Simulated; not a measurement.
# P8Sr2, r2SCAN: a self-consistent calculation at fixed positions

Program: an electronic-structure code (development build), plane waves with its own PAW datasets. The cell is a crystal's, with a point defect. It was generated, and needn't be a real material.

## Input

Lengths are in Å, energies in eV and positions fractional. Keys for the starting density, mixing and convergence are left out.

```yaml
crystal:
  lattice:
    - [5.63932, 0.122572, 0.001189]
    - [2.691506, -6.090969, -0.022494]
    - [2.24461, 0.025747, -6.048153]
  atoms:
    - { symbol: P, position: [0.500329, 0.581592, 0.826931] }
    - { symbol: P, position: [0.900427, 0.559852, 0.672963] }
    - { symbol: P, position: [0.513623, 0.406866, 0.154859] }
    - { symbol: Sr, position: [0.067062, 0.435296, 0.293516] }
    - { symbol: Sr, position: [0.070539, 0.87821, 0.748306] }
    - { symbol: P, position: [0.891684, 0.131478, 0.263476] }
    - { symbol: P, position: [0.410291, 0.816718, 0.364196] }
    - { symbol: P, position: [0.801746, 0.81805, 0.193259] }
    - { symbol: P, position: [0.667632, 0.177215, 0.665806] }
    - { symbol: P, position: [0.233592, 0.196065, 0.823913] }
kpoints:
  mp_grid: { grid: [4, 3, 3], shift: [0.0, 0.5, 0.0] }
magnetization:
  spin_polarized: false
scf:
  occupations: { method: fermi_dirac }
  lower_state_search: "off"
hamiltonian:
  pseudopotentials: { kind: paw }
  xc: r2scan
basis:
  ecutwfc: 500
```

## Result

- Free energy: -13178.2179 eV per cell, -1317.8218 eV per atom (its zero depends on the PAW datasets)
- Energy extrapolated to zero smearing: -13178.1365 eV per cell
- Valence electrons: 60
- k-points at the start of the run: 19
- Spin: not polarised

Electrons near each atom are the smooth valence density's integral over a sphere (radii in Å: P 1.39, Sr 1.40). The spheres may overlap, only waves up to 11 Å⁻¹ are summed, and the values aren't ionic charges.

| Atom | Electrons |
|---|---|
| P 1 | 4.70 |
| P 2 | 4.75 |
| P 3 | 4.62 |
| Sr 4 | 8.63 |
| Sr 5 | 8.47 |
| P 6 | 4.39 |
| P 7 | 4.52 |
| P 8 | 4.72 |
| P 9 | 4.51 |
| P 10 | 4.34 |

Long-wave Fourier components of the smooth valence density, as its integral over the cell times exp(-iG·r), in electrons:

| h k l | d, Å | Re | Im |
|---|---|---|---|
| 0 1 0 | 6.148 | -3.00 | 0.71 |
| 0 0 1 | 6.048 | -1.84 | 0.42 |
| 1 0 0 | 4.931 | 8.55 | -0.63 |
| 1 1 0 | 4.781 | 2.21 | 1.33 |
| 1 0 1 | 4.618 | -0.63 | -0.86 |
| 1 1 1 | 4.512 | 1.89 | 9.54 |
| 0 1 1 | 4.328 | -3.84 | 5.06 |
| 0 1 -1 | 4.295 | 2.93 | -6.58 |
| 1 0 -1 | 3.333 | -4.22 | -0.42 |
| 1 -1 0 | 3.307 | 1.13 | -0.33 |
| 1 1 -1 | 3.278 | 2.28 | -5.70 |
| 1 -1 1 | 3.201 | 18.2 | 2.19 |
| 1 2 0 | 3.174 | 8.65 | 4.08 |
| 1 2 1 | 3.097 | -15.1 | -0.49 |

This state isn't known to be the ground state.
